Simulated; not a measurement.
# Cl6S2Pt, PBE: a self-consistent calculation at fixed positions

Program: an electronic-structure code (development build), plane waves with its own PAW datasets. The cell is disordered. It was generated, and needn't be a real material.

## Input

Lengths are in Å, energies in eV and positions fractional. Keys for the starting density, mixing and convergence are left out.

```yaml
crystal:
  lattice:
    - [4.366676, 4.838032, 1.745109]
    - [-2.143516, 5.77917, -0.03745]
    - [0.850743, 0.175635, 6.756441]
  atoms:
    - { symbol: Cl, position: [0.21347, 0.095347, 0.599982] }
    - { symbol: Cl, position: [0.779038, 0.08219, 0.836047] }
    - { symbol: Cl, position: [0.724953, 0.88688, 0.481758] }
    - { symbol: Cl, position: [0.333566, 0.184636, 0.174099] }
    - { symbol: S, position: [0.812735, 0.39946, 0.303626] }
    - { symbol: S, position: [0.249176, 0.675148, 0.341646] }
    - { symbol: Pt, position: [0.709756, 0.61824, 0.909842] }
    - { symbol: Cl, position: [0.153563, 0.916342, 0.996578] }
    - { symbol: Cl, position: [0.393785, 0.451698, 0.676624] }
kpoints:
  mp_grid: { grid: [3, 4, 3], shift: [0.0, 0.0, 0.5] }
magnetization:
  spin_polarized: false
scf:
  occupations: { method: fermi_dirac }
  lower_state_search: "off"
hamiltonian:
  pseudopotentials: { kind: paw }
  xc: pbe
basis:
  ecutwfc: 420
```

## Result

- Free energy: -20794.8126 eV per cell, -2310.5347 eV per atom (its zero depends on the PAW datasets)
- Energy extrapolated to zero smearing: -20794.5913 eV per cell
- Valence electrons: 72
- k-points at the start of the run: 19
- Spin: not polarised

Electrons near each atom are the smooth valence density's integral over a sphere (radii in Å: Cl 1.28, S 1.32, Pt 1.40). The spheres may overlap, only waves up to 11 Å⁻¹ are summed, and the values aren't ionic charges.

| Atom | Electrons |
|---|---|
| Cl 1 | 5.93 |
| Cl 2 | 5.96 |
| Cl 3 | 5.93 |
| Cl 4 | 5.93 |
| S 5 | 4.66 |
| S 6 | 4.64 |
| Pt 7 | 16.31 |
| Cl 8 | 5.92 |
| Cl 9 | 5.94 |

Long-wave Fourier components of the smooth valence density, as its integral over the cell times exp(-iG·r), in electrons:

| h k l | d, Å | Re | Im |
|---|---|---|---|
| 0 0 1 | 6.210 | 7.44 | 7.90 |
| 1 0 0 | 5.508 | -4.69 | 6.99 |
| 0 1 0 | 5.383 | -1.32 | 5.26 |
| 1 1 0 | 5.373 | -2.09 | -10.0 |
| 1 0 1 | 5.353 | -9.14 | 6.52 |
| 0 1 -1 | 4.599 | -1.25 | 6.98 |
| 1 1 1 | 4.484 | 1.36 | -9.38 |
| 1 1 -1 | 3.742 | -1.28 | -12.0 |
| 0 1 1 | 3.686 | -6.80 | 3.81 |
| 1 0 -1 | 3.474 | 7.67 | 10.6 |
| 1 0 2 | 3.358 | -19.4 | 6.78 |
| 1 -1 1 | 3.350 | 3.17 | 0.48 |
| 2 1 1 | 3.300 | 15.3 | -0.60 |
| 1 -1 0 | 3.158 | 14.2 | -7.51 |

This state isn't known to be the ground state.
